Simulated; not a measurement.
# BrI2NB6, r2SCAN: a self-consistent calculation at fixed positions

Program: an electronic-structure code (development build), plane waves with its own PAW datasets. The cell is a known structure type with other elements put in, at an estimated volume. It was generated, and needn't be a real material.

## Input

Lengths are in Å, energies in eV and positions fractional. Keys for the starting density, mixing and convergence are left out.

```yaml
crystal:
  lattice:
    - [0.0, 4.392885, 4.392885]
    - [4.392885, 0.0, 4.392885]
    - [4.392885, 4.392885, 0.0]
  atoms:
    - { symbol: Br, position: [0.0, 0.0, 0.0] }
    - { symbol: I, position: [0.75, 0.75, 0.75] }
    - { symbol: I, position: [0.25, 0.25, 0.25] }
    - { symbol: "N", position: [0.5, 0.5, 0.5] }
    - { symbol: B, position: [0.6834, 0.3166, 0.6834] }
    - { symbol: B, position: [0.6834, 0.3166, 0.3166] }
    - { symbol: B, position: [0.3166, 0.6834, 0.3166] }
    - { symbol: B, position: [0.3166, 0.6834, 0.6834] }
    - { symbol: B, position: [0.6834, 0.6834, 0.3166] }
    - { symbol: B, position: [0.3166, 0.3166, 0.6834] }
kpoints:
  mp_grid: { grid: [4, 4, 4], shift: [0.0, 0.0, 0.0] }
magnetization:
  spin_polarized: false
scf:
  occupations: { method: fermi_dirac, width: 0.1403 }
  lower_state_search: "off"
hamiltonian:
  pseudopotentials: { kind: paw }
  xc: r2scan
basis:
  ecutwfc: 500
```

## Result

- Free energy: -19150.8228 eV per cell, -1915.0823 eV per atom (its zero depends on the PAW datasets)
- Energy extrapolated to zero smearing: -19150.6263 eV per cell
- Valence electrons: 64
- k-points at the start of the run: 8
- Spin: not polarised

Electrons near each atom are the smooth valence density's integral over a sphere (radii in Å: Br 1.40, I 1.40, N 1.02, B 1.15). The spheres may overlap, only waves up to 11 Å⁻¹ are summed, and the values aren't ionic charges.

| Atom | Electrons |
|---|---|
| Br 1 | 5.94 |
| I 2 | 14.87 |
| I 3 | 14.87 |
| N 4 | 5.60 |
| B 5 | 2.55 |
| B 6 | 2.55 |
| B 7 | 2.55 |
| B 8 | 2.55 |
| B 9 | 2.55 |
| B 10 | 2.55 |

Long-wave Fourier components of the smooth valence density, as its integral over the cell times exp(-iG·r), in electrons:

| h k l | d, Å | Re | Im |
|---|---|---|---|
| 0 0 1 | 5.072 | -4.30 | 0.00 |
| 0 1 0 | 5.072 | -4.30 | 0.00 |
| 1 0 0 | 5.072 | -4.30 | 0.00 |
| 1 1 1 | 5.072 | -4.30 | 0.00 |
| 0 1 1 | 4.393 | -12.1 | 0.00 |
| 1 0 1 | 4.393 | -12.1 | 0.00 |
| 1 1 0 | 4.393 | -12.1 | 0.00 |
| 0 1 -1 | 3.106 | 26.0 | 0.00 |
| 1 0 -1 | 3.106 | 26.0 | 0.00 |
| 1 1 2 | 3.106 | 26.0 | 0.00 |
| 1 2 1 | 3.106 | 26.0 | 0.00 |
| 1 -1 0 | 3.106 | 26.0 | 0.00 |
| 2 1 1 | 3.106 | 26.0 | 0.00 |
| 0 1 2 | 2.649 | -0.51 | 0.00 |

This state isn't known to be the ground state.
